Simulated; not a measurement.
# Pd3Zr3Si3, PBEsol: a self-consistent calculation at fixed positions

Program: an electronic-structure code (development build), plane waves with its own PAW datasets. The cell is a known structure type with other elements put in, then strained and with its atoms displaced. It was generated, and needn't be a real material.

## Input

Lengths are in Å, energies in eV and positions fractional. Keys for the starting density, mixing and convergence are left out.

```yaml
crystal:
  lattice:
    - [3.321115, 6.003678, -0.094101]
    - [-3.281332, 5.980709, 0.015591]
    - [-0.060258, -0.024901, 3.61294]
  atoms:
    - { symbol: Pd, position: [0.282717, 0.747862, 0.013152] }
    - { symbol: Pd, position: [0.740327, 0.986082, 0.976042] }
    - { symbol: Pd, position: [0.994375, 0.2323, 0.983274] }
    - { symbol: Zr, position: [0.598662, 0.435652, 0.485451] }
    - { symbol: Zr, position: [0.411327, 0.998327, 0.53038] }
    - { symbol: Zr, position: [0.962842, 0.579253, 0.521194] }
    - { symbol: Si, position: [0.990416, 0.999696, 0.482769] }
    - { symbol: Si, position: [0.334793, 0.35729, 0.967989] }
    - { symbol: Si, position: [0.639833, 0.665904, 0.970256] }
kpoints:
  mp_grid: { grid: [3, 3, 5], shift: [0.5, 0.0, 0.5] }
magnetization:
  spin_polarized: false
scf:
  occupations: { method: cold, width: 0.021 }
  lower_state_search: "off"
hamiltonian:
  pseudopotentials: { kind: paw }
  xc: pbesol
basis:
  ecutwfc: 420
```

## Result

- Free energy: -34977.4299 eV per cell, -3886.3811 eV per atom (its zero depends on the PAW datasets)
- Energy extrapolated to zero smearing: -34977.4299 eV per cell
- Valence electrons: 102
- k-points at the start of the run: 23
- Spin: not polarised

Electrons near each atom are the smooth valence density's integral over a sphere (radii in Å: Pd 1.40, Zr 1.40, Si 1.40). The spheres may overlap, only waves up to 11 Å⁻¹ are summed, and the values aren't ionic charges.

| Atom | Electrons |
|---|---|
| Pd 1 | 17.76 |
| Pd 2 | 17.53 |
| Pd 3 | 17.63 |
| Zr 4 | 10.35 |
| Zr 5 | 10.20 |
| Zr 6 | 10.15 |
| Si 7 | 3.77 |
| Si 8 | 3.57 |
| Si 9 | 4.31 |

Long-wave Fourier components of the smooth valence density, as the integral over the cell of the density times exp(-iG·r), in electrons:

| h k l | d, Å | Re | Im |
|---|---|---|---|
| 1 1 0 | 5.992 | 8.38 | -7.74 |
| 1 0 0 | 5.797 | 4.50 | 3.58 |
| 0 1 0 | 5.765 | 9.21 | 2.65 |
| 0 0 1 | 3.611 | 19.6 | 4.48 |
| 2 1 0 | 3.427 | -19.2 | -15.1 |
| 1 2 0 | 3.408 | -16.1 | 11.9 |
| 1 -1 0 | 3.300 | -13.8 | 14.8 |
| 1 0 -1 | 3.115 | 12.4 | -2.62 |
| 1 1 -1 | 3.111 | 15.0 | 4.30 |
| 0 1 1 | 3.092 | 16.7 | 3.16 |
| 1 1 1 | 3.075 | 14.1 | -3.16 |
| 0 1 -1 | 3.030 | 13.7 | -1.82 |
| 1 0 1 | 3.017 | 8.25 | -0.15 |
| 2 2 0 | 2.996 | 0.78 | -11.2 |

This state isn't known to be the ground state.
